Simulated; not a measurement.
# Er2Cl6Br, PBE: a self-consistent calculation at fixed positions

Program: an electronic-structure code (development build), plane waves with its own PAW datasets. The cell is a crystal's, with a point defect. It was generated, and needn't be a real material.

## Input

Lengths are in Å, energies in eV and positions fractional. Keys for the starting density, mixing and convergence are left out.

```yaml
crystal:
  lattice:
    - [3.596925, 6.208018, -0.006289]
    - [3.592273, -6.205323, 0.004235]
    - [2.37818, 0.006181, -6.246708]
  atoms:
    - { symbol: Er, position: [0.175654, 0.828915, 0.042843] }
    - { symbol: Er, position: [0.836405, 0.166611, 0.997327] }
    - { symbol: Cl, position: [0.251844, 0.206174, 0.728456] }
    - { symbol: Cl, position: [0.779905, 0.80026, 0.239015] }
    - { symbol: Cl, position: [0.431388, 0.074052, 0.234386] }
    - { symbol: Cl, position: [0.92241, 0.5532, 0.750199] }
    - { symbol: Cl, position: [0.571389, 0.904267, 0.731362] }
    - { symbol: Cl, position: [0.061488, 0.391587, 0.260553] }
    - { symbol: Br, position: [0.507764, 0.49592, 0.99027] }
kpoints:
  mp_grid: { grid: [3, 3, 3], shift: [0.0, 0.0, 0.5] }
magnetization:
  spin_polarized: false
scf:
  occupations: { method: fermi_dirac }
  lower_state_search: "off"
hamiltonian:
  pseudopotentials: { kind: paw }
  xc: pbe
basis:
  ecutwfc: 420
```

## Result

- Free energy: -33445.6264 eV per cell, -3716.1807 eV per atom (its zero depends on the PAW datasets)
- Energy extrapolated to zero smearing: -33444.8609 eV per cell
- Valence electrons: 93
- k-points at the start of the run: 14
- Spin: not polarised

Electrons near each atom are the smooth valence density's integral over a sphere (radii in Å: Er 1.40, Cl 1.28, Br 1.40). The spheres may overlap, only waves up to 11 Å⁻¹ are summed, and the values aren't ionic charges.

| Atom | Electrons |
|---|---|
| Er 1 | 19.81 |
| Er 2 | 19.83 |
| Cl 3 | 6.14 |
| Cl 4 | 6.22 |
| Cl 5 | 6.23 |
| Cl 6 | 6.16 |
| Cl 7 | 6.11 |
| Cl 8 | 6.17 |
| Br 9 | 5.80 |

Long-wave Fourier components of the smooth valence density, as its integral over the cell times exp(-iG·r), in electrons:

| h k l | d, Å | Re | Im |
|---|---|---|---|
| 0 0 1 | 6.246 | 42.6 | -4.42 |
| 1 -1 0 | 6.207 | -16.6 | 1.11 |
| 1 0 0 | 5.909 | 14.0 | 0.09 |
| 0 1 0 | 5.908 | 16.5 | -1.08 |
| 1 0 1 | 5.180 | 9.22 | -2.73 |
| 0 1 1 | 5.174 | 17.0 | -3.79 |
| 1 -1 1 | 4.406 | -15.7 | 2.36 |
| 1 -1 -1 | 4.399 | -11.7 | -2.04 |
| 0 1 -1 | 3.747 | 8.14 | 3.63 |
| 1 0 -1 | 3.745 | 14.3 | 3.85 |
| 1 1 1 | 3.529 | 38.5 | -4.54 |
| 2 -1 0 | 3.523 | -36.3 | 3.50 |
| 1 -2 0 | 3.523 | -30.5 | 1.91 |
| 1 1 0 | 3.359 | 11.0 | -2.23 |

This state isn't known to be the ground state.
